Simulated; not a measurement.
# PtOCo3, a composed functional +U: a self-consistent calculation at fixed positions

Program: an electronic-structure code (development build), plane waves with its own PAW datasets. The cell is a known structure type with other elements put in, at an estimated volume. It was generated, and needn't be a real material.

## Input

Lengths are in Å, energies in eV and positions fractional. Keys for the starting density, mixing and convergence are left out.

```yaml
crystal:
  lattice:
    - [3.88915151, 0.0, 0.0]
    - [0.0, 3.88915151, 0.0]
    - [0.0, 0.0, 3.88915151]
  atoms:
    - { symbol: Pt, position: [0.0, 0.0, 0.0] }
    - { symbol: O, position: [0.5, 0.5, 0.5] }
    - { symbol: Co, position: [0.5, 0.5, 0.0] }
    - { symbol: Co, position: [0.0, 0.5, 0.5] }
    - { symbol: Co, position: [0.5, 0.0, 0.5] }
kpoints:
  mp_grid: { grid: [5, 5, 5], shift: [0.5, 0.5, 0.5] }
magnetization:
  spin_polarized: false
scf:
  occupations: { method: gaussian, width: 0.0597 }
  lower_state_search: "off"
hamiltonian:
  pseudopotentials: { kind: paw }
  xc: { exchange: b88, correlation: pbe }
  hubbard:
    projectors: all-electron-ortho-atomic
    sites: [{ species: Co, l: d, u_eff: 4.75 }]
basis:
  ecutwfc: 420
```

## Result

- Free energy: -28522.2212 eV per cell, -5704.4442 eV per atom (its zero depends on the PAW datasets)
- Energy extrapolated to zero smearing: -28522.2156 eV per cell
- Valence electrons: 75
- k-points at the start of the run: 10
- Spin: not polarised

Electrons near each atom are the smooth valence density's integral over a sphere (radii in Å: Pt 1.40, O 0.95, Co 1.39). The spheres may overlap, only waves up to 11 Å⁻¹ are summed, and the values aren't ionic charges.

| Atom | Electrons |
|---|---|
| Pt 1 | 16.90 |
| O 2 | 5.85 |
| Co 3 | 16.94 |
| Co 4 | 16.94 |
| Co 5 | 16.94 |

Eigenvalues of the Hubbard occupation matrices (for one spin):

- Co 3 3d: 0.24 0.76 0.96 0.98 0.98
- Co 4 3d: 0.24 0.76 0.96 0.98 0.98
- Co 5 3d: 0.24 0.76 0.96 0.98 0.98

Long-wave Fourier components of the smooth valence density, as its integral over the cell times exp(-iG·r), in electrons:

| h k l | d, Å | Re | Im |
|---|---|---|---|
| 0 0 1 | 3.889 | -5.73 | 0.00 |
| 0 1 0 | 3.889 | -5.73 | 0.00 |
| 1 0 0 | 3.889 | -5.73 | 0.00 |
| 0 1 1 | 2.750 | 1.90 | 0.00 |
| 0 1 -1 | 2.750 | 1.90 | 0.00 |
| 1 0 1 | 2.750 | 1.90 | 0.00 |
| 1 0 -1 | 2.750 | 1.90 | 0.00 |
| 1 1 0 | 2.750 | 1.90 | 0.00 |
| 1 -1 0 | 2.750 | 1.90 | 0.00 |
| 1 1 1 | 2.245 | 35.8 | 0.00 |
| 1 1 -1 | 2.245 | 35.8 | 0.00 |
| 1 -1 1 | 2.245 | 35.8 | 0.00 |
| 1 -1 -1 | 2.245 | 35.8 | 0.00 |
| 0 0 2 | 1.945 | 37.1 | 0.00 |

This state isn't known to be the ground state.
